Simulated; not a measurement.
# Nb6Pb2, PBEsol with spin-orbit coupling: a self-consistent calculation at fixed positions

Program: an electronic-structure code (development build), plane waves with its own PAW datasets. The cell matches entry 1522362 of the Crystallography Open Database, at 0.967 times its volume per atom.

## Input

Lengths are in Å, energies in eV and positions fractional. Keys for the starting density, mixing and convergence are left out.

```yaml
crystal:
  lattice:
    - [5.25894467, 0.0, 0.0]
    - [0.0, 5.25894467, 0.0]
    - [0.0, 0.0, 5.25894467]
  atoms:
    - { symbol: Nb, position: [0.25, 0.0, 0.5], spin: 1, spin_axis: [0.0, 0.0, 1.0] }
    - { symbol: Nb, position: [0.5, 0.75, 0.0], spin: 1, spin_axis: [0.0, 0.0, 1.0] }
    - { symbol: Nb, position: [0.75, 0.0, 0.5], spin: 1, spin_axis: [0.0, 0.0, 1.0] }
    - { symbol: Nb, position: [0.5, 0.25, 0.0], spin: 1, spin_axis: [0.0, 0.0, 1.0] }
    - { symbol: Nb, position: [0.0, 0.5, 0.75], spin: 1, spin_axis: [0.0, 0.0, 1.0] }
    - { symbol: Nb, position: [0.0, 0.5, 0.25], spin: 1, spin_axis: [0.0, 0.0, 1.0] }
    - { symbol: Pb, position: [0.0, 0.0, 0.0] }
    - { symbol: Pb, position: [0.5, 0.5, 0.5] }
kpoints:
  mp_grid: { grid: [4, 4, 4], shift: [0.0, 0.0, 0.0] }
magnetization:
  noncollinear: true
  spin_orbit: true
scf:
  occupations: { method: fermi_dirac }
hamiltonian:
  pseudopotentials: { kind: paw_fr }
  xc: pbesol
basis:
  ecutwfc: 420
```

## Result

- Free energy: -50563.7187 eV per cell, -6320.4648 eV per atom (its zero depends on the PAW datasets)
- Energy extrapolated to zero smearing: -50563.5751 eV per cell
- Valence electrons: 106
- k-points at the start of the run: 18
- Spin: spinor wavefunctions, with every site's spin moment under 0.01 μB

Electrons near each atom are the smooth valence density's integral over a sphere (radii in Å: Nb 1.40, Pb 1.40). The spheres may overlap, only waves up to 11 Å⁻¹ are summed, and the values aren't ionic charges.

| Atom | Electrons |
|---|---|
| Nb 1 | 11.51 |
| Nb 2 | 11.51 |
| Nb 3 | 11.51 |
| Nb 4 | 11.51 |
| Nb 5 | 11.51 |
| Nb 6 | 11.51 |
| Pb 7 | 12.52 |
| Pb 8 | 12.52 |

Long-wave Fourier components of the smooth valence density, as its integral over the cell times exp(-iG·r), in electrons:

| h k l | d, Å | Re | Im |
|---|---|---|---|
| 0 1 1 | 3.719 | 1.45 | 0.00 |
| 0 1 -1 | 3.719 | 1.45 | 0.00 |
| 1 0 1 | 3.719 | 1.45 | 0.00 |
| 1 0 -1 | 3.719 | 1.45 | 0.00 |
| 1 1 0 | 3.719 | 1.45 | 0.00 |
| 1 -1 0 | 3.719 | 1.45 | 0.00 |
| 0 0 2 | 2.630 | 24.5 | 0.00 |
| 0 2 0 | 2.630 | 24.5 | 0.00 |
| 2 0 0 | 2.630 | 24.5 | 0.00 |
| 0 1 2 | 2.352 | 19.5 | 0.00 |
| 0 1 -2 | 2.352 | 19.5 | 0.00 |
| 0 2 1 | 2.352 | -19.5 | 0.00 |
| 0 2 -1 | 2.352 | -19.5 | 0.00 |
| 1 0 2 | 2.352 | -19.5 | 0.00 |

This state isn't known to be the ground state.
